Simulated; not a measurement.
# Ba2Co2S4, r2SCAN: a self-consistent calculation at fixed positions

Program: an electronic-structure code (development build), plane waves with its own PAW datasets. The cell is strained, with displaced atoms. It was generated, and needn't be a real material.

## Input

Lengths are in Å, energies in eV and positions fractional. Keys for the starting density, mixing and convergence are left out.

```yaml
crystal:
  lattice:
    - [4.608843, 0.012358, -0.004796]
    - [0.024151, 8.589102, 0.292734]
    - [-0.039361, 0.149595, 4.48608]
  atoms:
    - { symbol: Ba, position: [0.743056, 0.200426, 0.703169] }
    - { symbol: Ba, position: [0.252665, 0.779661, 0.274146] }
    - { symbol: Co, position: [0.763085, 0.571748, 0.770608] }
    - { symbol: Co, position: [0.255812, 0.384847, 0.247196] }
    - { symbol: S, position: [0.732256, 0.872411, 0.726879] }
    - { symbol: S, position: [0.225969, 0.152977, 0.299474] }
    - { symbol: S, position: [0.719853, 0.525848, 0.218759] }
    - { symbol: S, position: [0.267673, 0.470195, 0.701133] }
kpoints:
  mp_grid: { grid: [4, 2, 4], shift: [0.0, 0.0, 0.0] }
magnetization:
  spin_polarized: false
scf:
  occupations: { method: fermi_dirac }
  lower_state_search: "off"
hamiltonian:
  pseudopotentials: { kind: paw }
  xc: r2scan
basis:
  ecutwfc: 500
```

## Result

- Free energy: -25823.6102 eV per cell, -3227.9513 eV per atom (its zero depends on the PAW datasets)
- Energy extrapolated to zero smearing: -25823.4911 eV per cell
- Valence electrons: 78
- k-points at the start of the run: 20
- Spin: not polarised

Electrons near each atom are the smooth valence density's integral over a sphere (radii in Å: Ba 1.40, Co 1.39, S 1.32). The spheres may overlap, only waves up to 11 Å⁻¹ are summed, and the values aren't ionic charges.

| Atom | Electrons |
|---|---|
| Ba 1 | 7.43 |
| Ba 2 | 7.36 |
| Co 3 | 16.75 |
| Co 4 | 17.00 |
| S 5 | 5.31 |
| S 6 | 5.61 |
| S 7 | 5.56 |
| S 8 | 5.45 |

Long-wave Fourier components of the smooth valence density, as the integral over the cell of the density times exp(-iG·r), in electrons:

| h k l | d, Å | Re | Im |
|---|---|---|---|
| 0 1 0 | 8.575 | -26.3 | -4.11 |
| 1 0 0 | 4.609 | -0.81 | 0.01 |
| 0 0 1 | 4.478 | -2.86 | -0.20 |
| 0 2 0 | 4.287 | 6.99 | 2.28 |
| 0 1 1 | 4.084 | -13.4 | 1.54 |
| 1 1 0 | 4.070 | -12.3 | -0.80 |
| 1 -1 0 | 4.049 | 13.2 | -1.07 |
| 0 1 -1 | 3.864 | 7.25 | 2.94 |
| 1 0 -1 | 3.228 | 33.7 | 2.01 |
| 0 2 1 | 3.207 | 21.5 | 6.97 |
| 1 0 1 | 3.196 | -33.3 | 3.82 |
| 1 2 0 | 3.149 | 22.5 | 5.87 |
| 1 -2 0 | 3.129 | -22.7 | 9.65 |
| 1 -1 -1 | 3.066 | -10.1 | 2.01 |

This state isn't known to be the ground state. Spin polarisation was switched off, and a magnetic state may lie much lower.
